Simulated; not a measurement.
# O2Pa2, r2SCAN: a self-consistent calculation at fixed positions

Program: an electronic-structure code (development build), plane waves with its own PAW datasets. The cell is disordered. It was generated, and needn't be a real material.

## Input

Lengths are in Å, energies in eV and positions fractional. Keys for the starting density, mixing and convergence are left out.

```yaml
crystal:
  lattice:
    - [4.154311, -0.818035, 0.176919]
    - [-0.182623, 3.464115, 0.369156]
    - [-0.002326, 1.123555, 4.586563]
  atoms:
    - { symbol: O, position: [0.282821, 0.791643, 0.303976] }
    - { symbol: O, position: [0.888352, 0.646529, 0.017089] }
    - { symbol: Pa, position: [0.823307, 0.997829, 0.401341] }
    - { symbol: Pa, position: [0.284974, 0.294566, 0.830375] }
kpoints:
  mp_grid: { grid: [5, 6, 4], shift: [0.0, 0.5, 0.0] }
magnetization:
  spin_polarized: false
scf:
  occupations: { method: methfessel_paxton, width: 0.0118 }
  lower_state_search: "off"
hamiltonian:
  pseudopotentials: { kind: paw }
  xc: r2scan
basis:
  ecutwfc: 500
```

## Result

- Free energy: -28454.2141 eV per cell, -7113.5535 eV per atom (its zero depends on the PAW datasets)
- Energy extrapolated to zero smearing: -28454.2141 eV per cell
- Valence electrons: 38
- k-points at the start of the run: 60
- Spin: not polarised

Electrons near each atom are the smooth valence density's integral over a sphere (radii in Å: O 0.95, Pa 1.40). The spheres may overlap, only waves up to 11 Å⁻¹ are summed, and the values aren't ionic charges.

| Atom | Electrons |
|---|---|
| O 1 | 5.77 |
| O 2 | 5.72 |
| Pa 3 | 9.98 |
| Pa 4 | 9.94 |

Long-wave Fourier components of the smooth valence density, as the integral over the cell of the density times exp(-iG·r), in electrons:

| h k l | d, Å | Re | Im |
|---|---|---|---|
| 0 0 1 | 4.427 | 0.76 | -3.06 |
| 1 0 0 | 4.101 | 4.54 | -2.23 |
| 0 1 0 | 3.176 | 2.19 | 3.17 |
| 0 1 1 | 3.152 | 0.96 | -5.33 |
| 1 0 1 | 3.140 | 4.57 | -3.67 |
| 1 0 -1 | 2.893 | -0.57 | 0.44 |
| 1 -1 0 | 2.887 | 2.22 | -0.39 |
| 1 -1 -1 | 2.768 | 0.95 | -13.1 |
| 1 1 1 | 2.296 | -7.77 | -5.24 |
| 1 1 0 | 2.252 | -1.28 | 2.24 |
| 0 1 -1 | 2.238 | -10.2 | 3.11 |
| 0 0 2 | 2.214 | 0.13 | 5.30 |
| 0 1 2 | 2.213 | -1.46 | 3.91 |
| 1 -1 1 | 2.175 | 2.06 | -0.33 |

This state isn't known to be the ground state.
